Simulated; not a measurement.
# BaO4, r2SCAN: a self-consistent calculation at fixed positions

Program: an electronic-structure code (development build), plane waves with its own PAW datasets. The system is an isolated atom, molecule or cluster in a periodic box.

## Input

Lengths are in Å, energies in eV and positions fractional. Keys for the starting density, mixing and convergence are left out.

```yaml
crystal:
  lattice:
    - [12.704114, 0.0, 0.0]
    - [0.0, 12.704114, 0.0]
    - [0.0, 0.0, 12.704114]
  atoms:
    - { symbol: Ba, position: [0.5, 0.5, 0.5] }
    - { symbol: O, position: [0.685140121, 0.5, 0.5] }
    - { symbol: O, position: [0.5, 0.685140121, 0.5] }
    - { symbol: O, position: [0.314859879, 0.5, 0.5] }
    - { symbol: O, position: [0.5, 0.314859879, 0.5] }
kpoints:
  mp_grid: { grid: [1, 1, 1], shift: [0.0, 0.0, 0.0] }
magnetization:
  spin_polarized: false
scf:
  occupations: { method: fermi_dirac }
  lower_state_search: "off"
hamiltonian:
  pseudopotentials: { kind: paw }
  xc: r2scan
basis:
  ecutwfc: 500
```

## Result

- Free energy: -8220.7953 eV per cell, -1644.1591 eV per atom (its zero depends on the PAW datasets)
- Energy extrapolated to zero smearing: -8220.5629 eV per cell
- Valence electrons: 34
- k-points at the start of the run: 1
- Spin: not polarised

Electrons near each atom are the smooth valence density's integral over a sphere (radii in Å: Ba 1.40, O 0.95). The spheres may overlap, only waves up to 11 Å⁻¹ are summed, and the values aren't ionic charges.

| Atom | Electrons |
|---|---|
| Ba 1 | 7.40 |
| O 2 | 5.23 |
| O 3 | 5.23 |
| O 4 | 5.23 |
| O 5 | 5.23 |

Long-wave Fourier components of the smooth valence density, as its integral over the cell times exp(-iG·r), in electrons:

| h k l | d, Å | Re | Im |
|---|---|---|---|
| 0 0 1 | 12.704 | -33.0 | 0.00 |
| 0 1 0 | 12.704 | -25.5 | 0.00 |
| 1 0 0 | 12.704 | -25.5 | 0.00 |
| 0 1 1 | 8.983 | 24.7 | 0.00 |
| 0 1 -1 | 8.983 | 24.7 | 0.00 |
| 1 0 1 | 8.983 | 24.7 | 0.00 |
| 1 0 -1 | 8.983 | 24.7 | 0.00 |
| 1 1 0 | 8.983 | 17.5 | 0.00 |
| 1 -1 0 | 8.983 | 17.5 | 0.00 |
| 1 1 1 | 7.335 | -16.9 | 0.00 |
| 1 1 -1 | 7.335 | -16.9 | 0.00 |
| 1 -1 1 | 7.335 | -16.9 | 0.00 |
| 1 -1 -1 | 7.335 | -16.9 | 0.00 |
| 0 0 2 | 6.352 | 30.2 | 0.00 |

This state isn't known to be the ground state.
